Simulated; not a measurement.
# CuPrH2, r2SCAN: a self-consistent calculation at fixed positions

Program: an electronic-structure code (development build), plane waves with its own PAW datasets. The cell is a known structure type with other elements put in, then strained and with its atoms displaced. It was generated, and needn't be a real material.

## Input

Lengths are in Å, energies in eV and positions fractional. Keys for the starting density, mixing and convergence are left out.

```yaml
crystal:
  lattice:
    - [1.908213, 3.205406, -0.035982]
    - [-1.839916, 3.165975, -0.047705]
    - [-0.004531, -2.198953, 5.811002]
  atoms:
    - { symbol: Cu, position: [0.00941, 0.996507, 0.000635] }
    - { symbol: Pr, position: [0.514834, 0.528946, 0.50075] }
    - { symbol: H, position: [0.087613, 0.100882, 0.314317] }
    - { symbol: H, position: [0.886544, 0.894192, 0.681598] }
kpoints:
  mp_grid: { grid: [6, 6, 3], shift: [0.0, 0.5, 0.0] }
magnetization:
  spin_polarized: false
scf:
  occupations: { method: fermi_dirac }
  lower_state_search: standard
hamiltonian:
  pseudopotentials: { kind: paw }
  xc: r2scan
basis:
  ecutwfc: 500
```

## Result

- Free energy: -13610.6268 eV per cell, -3402.6567 eV per atom (its zero depends on the PAW datasets)
- Energy extrapolated to zero smearing: -13610.4585 eV per cell
- Valence electrons: 34
- k-points at the start of the run: 54
- Spin: not polarised

Electrons near each atom are the smooth valence density's integral over a sphere (radii in Å: Cu 1.40, Pr 1.40, H 0.66). The spheres may overlap, only waves up to 11 Å⁻¹ are summed, and the values aren't ionic charges.

| Atom | Electrons |
|---|---|
| Cu 1 | 18.19 |
| Pr 2 | 10.38 |
| H 3 | 0.68 |
| H 4 | 0.68 |

Long-wave Fourier components of the smooth valence density, as its integral over the cell times exp(-iG·r), in electrons:

| h k l | d, Å | Re | Im |
|---|---|---|---|
| 0 0 1 | 5.782 | 6.83 | -0.03 |
| 1 0 0 | 3.200 | 10.2 | -0.22 |
| 1 1 -1 | 3.147 | 10.3 | 1.19 |
| 0 1 0 | 3.136 | 10.3 | 1.42 |
| 1 0 -1 | 3.059 | 20.6 | -1.29 |
| 0 1 -1 | 3.021 | 20.4 | -0.60 |
| 1 1 0 | 2.964 | 20.1 | -1.96 |
| 0 0 2 | 2.891 | 18.8 | -0.19 |
| 1 1 -2 | 2.599 | 16.7 | -1.68 |
| 1 0 1 | 2.596 | 16.8 | -1.41 |
| 0 1 1 | 2.552 | 16.6 | -0.61 |
| 1 0 -2 | 2.385 | 7.89 | -0.41 |
| 0 1 -2 | 2.375 | 7.94 | 1.04 |
| 1 1 1 | 2.316 | 8.05 | 0.32 |

This state isn't known to be the ground state.
